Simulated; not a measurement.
# O3Cu, HSE06: a self-consistent calculation at fixed positions

Program: an electronic-structure code (development build), plane waves with its own PAW datasets. The cell is a known structure type with other elements put in, then strained and with its atoms displaced. It was generated, and needn't be a real material.

## Input

Lengths are in Å, energies in eV and positions fractional. Keys for the starting density, mixing and convergence are left out.

```yaml
crystal:
  lattice:
    - [2.87113, 0.030121, 0.011593]
    - [-1.409479, 2.515073, -0.024506]
    - [0.004181, -1.72695, 5.332243]
  atoms:
    - { symbol: O, position: [0.507922, 0.00707, 0.499946] }
    - { symbol: Cu, position: [0.993686, 0.999993, 0.999055] }
    - { symbol: O, position: [0.102575, 0.22546, 0.342011] }
    - { symbol: O, position: [0.889042, 0.794264, 0.670793] }
kpoints:
  mp_grid: { grid: [5, 5, 2], shift: [0, 0, 0] }
magnetization:
  spin_polarized: false
scf:
  occupations: { method: fermi_dirac }
hamiltonian:
  pseudopotentials: { kind: paw }
  xc: hse06
basis:
  ecutwfc: 420
```

## Result

The hybrid ran on the mesh above. Its free energy and density were then corrected to a 7×7×4 mesh, by adding the change that a PBE run showed between the two meshes.

- Free energy: -8311.2825 eV per cell, -2077.8206 eV per atom (its zero depends on the PAW datasets)
- Valence electrons: 37
- k-points at the start of the run: 26
- Spin: not polarised

Electrons near each atom are the smooth valence density's integral over a sphere (radii in Å: O 0.95, Cu 1.40). The spheres may overlap, only waves up to 11 Å⁻¹ are summed, and the values aren't ionic charges.

| Atom | Electrons |
|---|---|
| O 1 | 5.19 |
| Cu 2 | 19.20 |
| O 3 | 5.45 |
| O 4 | 5.49 |

Long-wave Fourier components of the smooth valence density, as its integral over the cell times exp(-iG·r), in electrons:

| h k l | d, Å | Re | Im |
|---|---|---|---|
| 0 0 1 | 5.319 | 6.36 | 0.34 |
| 0 0 2 | 2.660 | 13.7 | 0.46 |
| 0 1 -1 | 2.504 | 15.2 | -0.05 |
| 1 0 0 | 2.489 | 15.5 | 0.84 |
| 1 -1 0 | 2.440 | 15.2 | 1.01 |
| 1 0 -1 | 2.403 | 17.4 | 0.36 |
| 0 1 0 | 2.401 | 18.0 | -0.23 |
| 1 -1 1 | 2.373 | 17.3 | 0.67 |
| 0 1 -2 | 2.151 | 8.98 | -0.40 |
| 1 0 1 | 2.130 | 9.08 | 0.49 |
| 1 -1 -1 | 2.089 | 9.01 | -0.36 |
| 1 0 -2 | 1.978 | 3.34 | -0.12 |
| 1 -1 2 | 1.970 | 3.25 | 0.54 |
| 0 1 1 | 1.968 | 3.23 | 0.73 |

This state isn't known to be the ground state.
